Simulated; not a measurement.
# Th2, r2SCAN0: a self-consistent calculation at fixed positions

Program: an electronic-structure code (development build), plane waves with its own PAW datasets. The cell is a known structure type with other elements put in, at an estimated volume. It was generated, and needn't be a real material.

## Input

Lengths are in Å, energies in eV and positions fractional. Keys for the starting density, mixing and convergence are left out.

```yaml
crystal:
  lattice:
    - [1.868517, 3.236363, 0.0]
    - [-1.868517, 3.236363, 0.0]
    - [0.0, 0.0, 5.866557]
  atoms:
    - { symbol: Th, position: [0.33333, 0.33334, 0.25] }
    - { symbol: Th, position: [0.66666, 0.66667, 0.75] }
kpoints:
  mp_grid: { grid: [4, 4, 2], shift: [0, 0, 0] }
magnetization:
  spin_polarized: false
scf:
  occupations: { method: fermi_dirac, width: 0.0211 }
hamiltonian:
  pseudopotentials: { kind: paw }
  xc: r2scan0
basis:
  ecutwfc: 500
```

## Result

The hybrid ran on the mesh above. Its free energy and density were then corrected to a 6×6×3 mesh, by adding the change that an r2SCAN run showed between the two meshes.

- Free energy: -26482.0638 eV per cell, -13241.0319 eV per atom (its zero depends on the PAW datasets)
- Valence electrons: 24
- k-points at the start of the run: 8
- Spin: not polarised

Electrons near each atom are the smooth valence density's integral over a sphere (radii in Å: Th 1.40). The spheres may overlap, only waves up to 11 Å⁻¹ are summed, and the values aren't ionic charges.

| Atom | Electrons |
|---|---|
| Th 1 | 8.49 |
| Th 2 | 8.49 |

Long-wave Fourier components of the smooth valence density, as its integral over the cell times exp(-iG·r), in electrons:

| h k l | d, Å | Re | Im |
|---|---|---|---|
| 0 1 0 | 3.236 | -4.32 | 0.00 |
| 1 0 0 | 3.236 | -4.32 | 0.00 |
| 1 1 0 | 3.236 | -4.32 | 0.00 |
| 0 0 2 | 2.933 | -6.96 | 0.00 |
| 0 1 1 | 2.834 | -5.55 | 0.00 |
| 0 1 -1 | 2.834 | 5.55 | 0.00 |
| 1 0 1 | 2.834 | -5.55 | 0.00 |
| 1 0 -1 | 2.834 | 5.55 | 0.00 |
| 1 1 1 | 2.834 | 5.55 | 0.00 |
| 1 1 -1 | 2.834 | -5.55 | 0.00 |
| 1 0 2 | 2.173 | 1.58 | 0.00 |
| 1 0 -2 | 2.173 | 1.58 | 0.00 |
| 1 1 2 | 2.173 | 1.58 | 0.00 |
| 1 1 -2 | 2.173 | 1.58 | 0.00 |

This state isn't known to be the ground state.
